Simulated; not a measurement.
# Bi2YIO4, LDA with spin-orbit coupling: a self-consistent calculation at fixed positions

Program: an electronic-structure code (development build), plane waves with its own PAW datasets. The cell matches entry 1526549 of the Crystallography Open Database, at 1.015 times its volume per atom.

## Input

Lengths are in Å, energies in eV and positions fractional. Keys for the starting density, mixing and convergence are left out.

```yaml
crystal:
  lattice:
    - [3.917131, 0.0, 0.0]
    - [0.0, 3.917131, 0.0]
    - [0.0, 0.0, 9.59962]
  atoms:
    - { symbol: Bi, position: [0.5, 0.5, 0.7414] }
    - { symbol: Bi, position: [0.5, 0.5, 0.2586] }
    - { symbol: "Y", position: [0.0, 0.0, 0.0] }
    - { symbol: I, position: [0.0, 0.0, 0.5] }
    - { symbol: O, position: [0.5, 0.0, 0.858] }
    - { symbol: O, position: [0.0, 0.5, 0.858] }
    - { symbol: O, position: [0.5, 0.0, 0.142] }
    - { symbol: O, position: [0.0, 0.5, 0.142] }
kpoints:
  mp_grid: { grid: [5, 5, 2], shift: [0.5, 0.5, 0.5] }
magnetization:
  noncollinear: true
  spin_orbit: true
scf:
  occupations: { method: fermi_dirac, width: 0.1165 }
hamiltonian:
  pseudopotentials: { kind: paw_fr }
  xc: lda
basis:
  ecutwfc: 420
```

## Result

- Free energy: -37582.6189 eV per cell, -4697.8274 eV per atom (its zero depends on the PAW datasets)
- Energy extrapolated to zero smearing: -37582.6187 eV per cell
- Valence electrons: 82
- k-points at the start of the run: 6
- Spin: spinor wavefunctions, with every site's spin moment under 0.01 μB

Electrons near each atom are the smooth valence density's integral over a sphere (radii in Å: Bi 1.40, Y 1.40, I 1.40, O 0.95). The spheres may overlap, only waves up to 11 Å⁻¹ are summed, and the values aren't ionic charges.

| Atom | Electrons |
|---|---|
| Bi 1 | 12.76 |
| Bi 2 | 12.76 |
| Y 3 | 8.92 |
| I 4 | 15.10 |
| O 5 | 5.64 |
| O 6 | 5.64 |
| O 7 | 5.64 |
| O 8 | 5.64 |

Long-wave Fourier components of the smooth valence density, as the integral over the cell of the density times exp(-iG·r), in electrons:

| h k l | d, Å | Re | Im |
|---|---|---|---|
| 0 0 1 | 9.600 | 7.19 | 0.00 |
| 0 0 2 | 4.800 | -5.41 | 0.00 |
| 0 1 0 | 3.917 | -0.59 | 0.00 |
| 1 0 0 | 3.917 | -0.59 | 0.00 |
| 0 1 1 | 3.627 | -4.21 | 0.00 |
| 0 1 -1 | 3.627 | -4.21 | 0.00 |
| 1 0 1 | 3.627 | -4.21 | 0.00 |
| 1 0 -1 | 3.627 | -4.21 | 0.00 |
| 0 0 3 | 3.200 | -19.0 | 0.00 |
| 0 1 2 | 3.035 | 31.4 | 0.00 |
| 0 1 -2 | 3.035 | 31.4 | 0.00 |
| 1 0 2 | 3.035 | 31.4 | 0.00 |
| 1 0 -2 | 3.035 | 31.4 | 0.00 |
| 1 1 0 | 2.770 | 11.5 | 0.00 |

This state isn't known to be the ground state.
